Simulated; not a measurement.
# S4GaAlCd, a composed functional: a self-consistent calculation at fixed positions

Program: an electronic-structure code (development build), plane waves with its own PAW datasets. The cell is a known structure type with other elements put in, at an estimated volume. It was generated, and needn't be a real material.

## Input

Lengths are in Å, energies in eV and positions fractional. Keys for the starting density, mixing and convergence are left out.

```yaml
crystal:
  lattice:
    - [3.789373, 0.0, 0.0]
    - [-1.894687, 3.281694, 0.0]
    - [0.0, 0.0, 12.316673]
  atoms:
    - { symbol: S, position: [0.0, 0.0, 0.342] }
    - { symbol: S, position: [0.3333, 0.6667, 0.102] }
    - { symbol: Ga, position: [0.3333, 0.6667, 0.286] }
    - { symbol: Al, position: [0.3333, 0.6667, 0.804] }
    - { symbol: Cd, position: [0.0, 0.0, 0.537] }
    - { symbol: S, position: [0.6667, 0.3333, 0.923] }
    - { symbol: S, position: [0.3333, 0.6667, 0.611] }
kpoints:
  mp_grid: { grid: [6, 6, 2], shift: [0.0, 0.0, 0.5] }
magnetization:
  spin_polarized: false
scf:
  occupations: { method: methfessel_paxton, width: 0.1168 }
  lower_state_search: "off"
hamiltonian:
  pseudopotentials: { kind: paw }
  xc: { exchange: rpbe, correlation: pbe }
basis:
  ecutwfc: 420
```

## Result

- Free energy: -16214.6593 eV per cell, -2316.3799 eV per atom (its zero depends on the PAW datasets)
- Energy extrapolated to zero smearing: -16214.6582 eV per cell
- Valence electrons: 60
- k-points at the start of the run: 21
- Spin: not polarised

Electrons near each atom are the smooth valence density's integral over a sphere (radii in Å: S 1.32, Ga 1.40, Al 1.40, Cd 1.40). The spheres may overlap, only waves up to 11 Å⁻¹ are summed, and the values aren't ionic charges.

| Atom | Electrons |
|---|---|
| S 1 | 5.56 |
| S 2 | 5.10 |
| Ga 3 | 12.39 |
| Al 4 | 1.79 |
| Cd 5 | 19.11 |
| S 6 | 5.06 |
| S 7 | 5.62 |

Long-wave Fourier components of the smooth valence density, as its integral over the cell times exp(-iG·r), in electrons:

| h k l | d, Å | Re | Im |
|---|---|---|---|
| 0 0 1 | 12.317 | -18.5 | -7.20 |
| 0 0 2 | 6.158 | 7.17 | -2.95 |
| 0 0 3 | 4.106 | -2.00 | 20.5 |
| 1 -1 0 | 3.282 | 7.73 | 11.3 |
| 0 1 0 | 3.282 | 7.74 | 11.3 |
| 1 0 0 | 3.282 | 7.74 | -11.3 |
| 1 -1 1 | 3.171 | -6.97 | 0.50 |
| 1 -1 -1 | 3.171 | -23.9 | -8.11 |
| 0 1 1 | 3.171 | -6.97 | 0.50 |
| 0 1 -1 | 3.171 | -23.9 | -8.10 |
| 1 0 1 | 3.171 | -23.9 | 8.10 |
| 1 0 -1 | 3.171 | -6.97 | -0.50 |
| 0 0 4 | 3.079 | 5.79 | -20.6 |
| 1 -1 2 | 2.896 | 16.1 | -11.6 |

This state isn't known to be the ground state.
